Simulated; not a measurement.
# ZrS2, PBE: a self-consistent calculation at fixed positions

Program: an electronic-structure code (development build), plane waves with its own PAW datasets. The cell is disordered. It was generated, and needn't be a real material.

## Input

Lengths are in Å, energies in eV and positions fractional. Keys for the starting density, mixing and convergence are left out.

```yaml
crystal:
  lattice:
    - [3.847027, 1.0822, 0.005835]
    - [0.935749, 3.788572, -0.495428]
    - [0.098575, 0.191381, 4.302733]
  atoms:
    - { symbol: Zr, position: [0.304089, 0.596355, 0.044037] }
    - { symbol: S, position: [0.921199, 0.300283, 0.424508] }
    - { symbol: S, position: [0.538017, 0.957882, 0.600691] }
kpoints:
  mp_grid: { grid: [5, 5, 4], shift: [0.0, 0.0, 0.0] }
magnetization:
  spin_polarized: false
scf:
  occupations: { method: fermi_dirac }
  lower_state_search: "off"
hamiltonian:
  pseudopotentials: { kind: paw }
  xc: pbe
basis:
  ecutwfc: 420
```

## Result

- Free energy: -5987.7296 eV per cell, -1995.9099 eV per atom (its zero depends on the PAW datasets)
- Energy extrapolated to zero smearing: -5987.6825 eV per cell
- Valence electrons: 24
- k-points at the start of the run: 51
- Spin: not polarised

Electrons near each atom are the smooth valence density's integral over a sphere (radii in Å: Zr 1.40, S 1.32). The spheres may overlap, only waves up to 11 Å⁻¹ are summed, and the values aren't ionic charges.

| Atom | Electrons |
|---|---|
| Zr 1 | 9.78 |
| S 2 | 5.45 |
| S 3 | 5.41 |

Long-wave Fourier components of the smooth valence density, as its integral over the cell times exp(-iG·r), in electrons:

| h k l | d, Å | Re | Im |
|---|---|---|---|
| 0 0 1 | 4.280 | 1.02 | -1.69 |
| 1 0 0 | 3.472 | -2.58 | -4.13 |
| 1 1 0 | 3.420 | 2.86 | 0.72 |
| 0 1 0 | 3.410 | -3.41 | 1.59 |
| 0 1 -1 | 2.821 | -4.89 | 1.50 |
| 1 0 1 | 2.815 | -2.94 | -8.18 |
| 1 1 -1 | 2.706 | 5.46 | 7.37 |
| 1 1 1 | 2.639 | 5.06 | 2.07 |
| 1 0 -1 | 2.591 | -0.52 | -4.07 |
| 0 1 1 | 2.535 | -4.99 | 6.14 |
| 0 0 2 | 2.140 | 3.86 | -2.04 |
| 2 1 0 | 1.997 | 2.16 | -3.85 |
| 1 -1 0 | 1.990 | -2.14 | 4.02 |
| 1 2 0 | 1.961 | -4.42 | -0.17 |

This state isn't known to be the ground state.
